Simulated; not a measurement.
# N2In4F2, a composed functional: a self-consistent calculation at fixed positions

Program: an electronic-structure code (development build), plane waves with its own PAW datasets. The cell is a known structure type with other elements put in, then strained and with its atoms displaced. It was generated, and needn't be a real material.

## Input

Lengths are in Å, energies in eV and positions fractional. Keys for the starting density, mixing and convergence are left out.

```yaml
crystal:
  lattice:
    - [0.00747, 4.697854, -0.061176]
    - [4.703275, 0.00747, -0.001691]
    - [2.3574, 2.42604, -5.676474]
  atoms:
    - { symbol: "N", position: [0.511464, 0.47419, 0.011929] }
    - { symbol: "N", position: [0.235815, 0.737307, 0.506597] }
    - { symbol: In, position: [0.147789, 0.168371, 0.682384] }
    - { symbol: In, position: [0.898889, 0.40435, 0.176688] }
    - { symbol: In, position: [0.578672, 0.082869, 0.827888] }
    - { symbol: In, position: [0.824272, 0.825888, 0.342712] }
    - { symbol: F, position: [0.008033, 0.000682, 0.995372] }
    - { symbol: F, position: [0.728432, 0.236546, 0.517988] }
kpoints:
  mp_grid: { grid: [4, 4, 3], shift: [0.0, 0.5, 0.5] }
magnetization:
  spin_polarized: false
scf:
  occupations: { method: fermi_dirac }
  lower_state_search: "off"
hamiltonian:
  pseudopotentials: { kind: paw }
  xc: { exchange: b88, correlation: none }
basis:
  ecutwfc: 420
```

## Result

- Free energy: -24524.9889 eV per cell, -3065.6236 eV per atom (its zero depends on the PAW datasets)
- Energy extrapolated to zero smearing: -24524.9320 eV per cell
- Valence electrons: 76
- k-points at the start of the run: 24
- Spin: not polarised

Electrons near each atom are the smooth valence density's integral over a sphere (radii in Å: N 1.02, In 1.40, F 0.96). The spheres may overlap, only waves up to 11 Å⁻¹ are summed, and the values aren't ionic charges.

| Atom | Electrons |
|---|---|
| N 1 | 4.44 |
| N 2 | 4.45 |
| In 3 | 12.20 |
| In 4 | 11.84 |
| In 5 | 12.26 |
| In 6 | 11.79 |
| F 7 | 6.97 |
| F 8 | 7.00 |

Long-wave Fourier components of the smooth valence density, as its integral over the cell times exp(-iG·r), in electrons:

| h k l | d, Å | Re | Im |
|---|---|---|---|
| 0 0 1 | 5.644 | -0.47 | 1.40 |
| 1 0 1 | 4.377 | 11.8 | -11.0 |
| 0 1 1 | 4.342 | 12.3 | 10.8 |
| 0 1 0 | 4.340 | 11.6 | -12.6 |
| 1 0 0 | 4.297 | 10.8 | 12.9 |
| 1 1 1 | 3.329 | 0.13 | -2.25 |
| 1 -1 0 | 3.318 | -0.16 | -0.77 |
| 1 0 2 | 2.974 | -11.8 | -11.2 |
| 0 1 2 | 2.939 | -13.5 | 15.1 |
| 0 1 -1 | 2.937 | -12.4 | -15.2 |
| 1 0 -1 | 2.900 | -12.8 | 9.81 |
| 1 1 2 | 2.891 | 3.32 | -0.15 |
| 1 -1 1 | 2.883 | 2.50 | -1.55 |
| 1 1 0 | 2.844 | 3.51 | 0.26 |

This state isn't known to be the ground state.
